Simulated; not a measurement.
# Ru4Ge4Lu3, BLYP +U: a self-consistent calculation at fixed positions

Program: an electronic-structure code (development build), plane waves with its own PAW datasets. The cell is a crystal's, with a point defect. It was generated, and needn't be a real material.

## Input

Lengths are in Å, energies in eV and positions fractional. Keys for the starting density, mixing and convergence are left out.

```yaml
crystal:
  lattice:
    - [6.891577, 0.003028, 0.008629]
    - [0.001877, 4.286092, -0.004359]
    - [0.009174, -0.007477, 7.337295]
  atoms:
    - { symbol: Ru, position: [0.135915, 0.259094, 0.540651] }
    - { symbol: Ru, position: [0.349705, 0.75089, 0.055187] }
    - { symbol: Ru, position: [0.640279, 0.269479, 0.921517] }
    - { symbol: Ru, position: [0.822323, 0.824053, 0.427367] }
    - { symbol: Ge, position: [0.834787, 0.246434, 0.635117] }
    - { symbol: Ge, position: [0.737765, 0.730739, 0.108361] }
    - { symbol: Ge, position: [0.280445, 0.231137, 0.868515] }
    - { symbol: Ge, position: [0.188369, 0.733567, 0.405061] }
    - { symbol: Lu, position: [0.004305, 0.726066, 0.849253] }
    - { symbol: Lu, position: [0.026531, 0.275271, 0.210028] }
    - { symbol: Lu, position: [0.537341, 0.74385, 0.677738] }
kpoints:
  mp_grid: { grid: [3, 4, 3], shift: [0.5, 0.0, 0.5] }
magnetization:
  spin_polarized: false
scf:
  occupations: { method: fermi_dirac }
  lower_state_search: "off"
hamiltonian:
  pseudopotentials: { kind: paw }
  xc: blyp
  hubbard:
    projectors: all-electron-ortho-atomic
    sites: [{ species: Ru, l: d, u_eff: 3.98 }]
basis:
  ecutwfc: 420
```

## Result

- Free energy: -85046.4592 eV per cell, -7731.4963 eV per atom (its zero depends on the PAW datasets)
- Energy extrapolated to zero smearing: -85046.3575 eV per cell
- Valence electrons: 195
- k-points at the start of the run: 19
- Spin: not polarised

Electrons near each atom are the smooth valence density's integral over a sphere (radii in Å: Ru 1.40, Ge 1.40, Lu 1.40). The spheres may overlap, only waves up to 11 Å⁻¹ are summed, and the values aren't ionic charges.

| Atom | Electrons |
|---|---|
| Ru 1 | 15.76 |
| Ru 2 | 15.15 |
| Ru 3 | 15.33 |
| Ru 4 | 15.43 |
| Ge 5 | 13.62 |
| Ge 6 | 13.22 |
| Ge 7 | 13.25 |
| Ge 8 | 13.35 |
| Lu 9 | 23.03 |
| Lu 10 | 23.07 |
| Lu 11 | 22.96 |

Eigenvalues of the Hubbard occupation matrices (for one spin):

- Ru 1 4d: 0.73 0.75 0.75 0.81 0.84
- Ru 2 4d: 0.64 0.76 0.77 0.79 0.85
- Ru 3 4d: 0.69 0.71 0.78 0.81 0.84
- Ru 4 4d: 0.71 0.72 0.78 0.83 0.84

Long-wave Fourier components of the smooth valence density, as its integral over the cell times exp(-iG·r), in electrons:

| h k l | d, Å | Re | Im |
|---|---|---|---|
| 0 0 1 | 7.337 | 8.05 | 20.1 |
| 1 0 0 | 6.892 | 29.3 | 1.81 |
| 1 0 1 | 5.029 | -17.7 | -24.3 |
| 1 0 -1 | 5.017 | -5.82 | 20.6 |
| 0 1 0 | 4.286 | -4.59 | 18.9 |
| 0 1 -1 | 3.704 | -1.30 | 0.71 |
| 0 1 1 | 3.698 | -12.1 | -0.60 |
| 0 0 2 | 3.669 | 1.44 | -0.67 |
| 1 1 0 | 3.641 | -11.7 | -17.7 |
| 1 -1 0 | 3.638 | 5.86 | 23.8 |
| 2 0 0 | 3.446 | 6.12 | -13.9 |
| 1 -1 1 | 3.263 | 9.52 | -27.2 |
| 1 1 -1 | 3.262 | 10.5 | 6.95 |
| 1 1 1 | 3.261 | -9.39 | 13.1 |

This state isn't known to be the ground state.
